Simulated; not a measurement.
# CdSc, PBE: a self-consistent calculation at fixed positions

Program: an electronic-structure code (development build), plane waves with its own PAW datasets. The cell is a known structure type with other elements put in, then strained and with its atoms displaced. It was generated, and needn't be a real material.

## Input

Lengths are in Å, energies in eV and positions fractional. Keys for the starting density, mixing and convergence are left out.

```yaml
crystal:
  lattice:
    - [3.222099, 0.041171, 0.036435]
    - [0.041171, 3.218926, -0.026922]
    - [0.048279, -0.035674, 4.222491]
  atoms:
    - { symbol: Cd, position: [0.964246, 0.039995, 0.006416] }
    - { symbol: Sc, position: [0.569026, 0.555939, 0.561658] }
kpoints:
  mp_grid: { grid: [6, 6, 4], shift: [0.5, 0.5, 0.5] }
magnetization:
  spin_polarized: false
scf:
  occupations: { method: fermi_dirac }
  lower_state_search: "off"
hamiltonian:
  pseudopotentials: { kind: paw }
  xc: pbe
basis:
  ecutwfc: 420
```

## Result

- Free energy: -10390.5593 eV per cell, -5195.2796 eV per atom (its zero depends on the PAW datasets)
- Energy extrapolated to zero smearing: -10390.5231 eV per cell
- Valence electrons: 31
- k-points at the start of the run: 72
- Spin: not polarised

Electrons near each atom are the smooth valence density's integral over a sphere (radii in Å: Cd 1.40, Sc 1.40). The spheres may overlap, only waves up to 11 Å⁻¹ are summed, and the values aren't ionic charges.

| Atom | Electrons |
|---|---|
| Cd 1 | 18.90 |
| Sc 2 | 9.50 |

Long-wave Fourier components of the smooth valence density, as its integral over the cell times exp(-iG·r), in electrons:

| h k l | d, Å | Re | Im |
|---|---|---|---|
| 0 0 1 | 4.221 | 8.72 | 2.40 |
| 1 0 0 | 3.221 | 7.74 | 5.96 |
| 0 1 0 | 3.218 | 7.44 | -1.22 |
| 1 0 1 | 2.590 | 15.5 | -1.79 |
| 0 1 -1 | 2.581 | 17.1 | -2.31 |
| 0 1 1 | 2.538 | 15.2 | -6.99 |
| 1 0 -1 | 2.533 | 16.7 | 2.82 |
| 1 1 0 | 2.306 | 14.2 | -3.75 |
| 1 -1 0 | 2.248 | 14.1 | 4.42 |
| 0 0 2 | 2.111 | 12.9 | -3.88 |
| 1 1 1 | 2.027 | 7.63 | 3.28 |
| 1 1 -1 | 2.020 | 5.40 | 1.77 |
| 1 -1 1 | 2.007 | 4.62 | 5.77 |
| 1 -1 -1 | 1.961 | 3.92 | 3.22 |

This state isn't known to be the ground state.
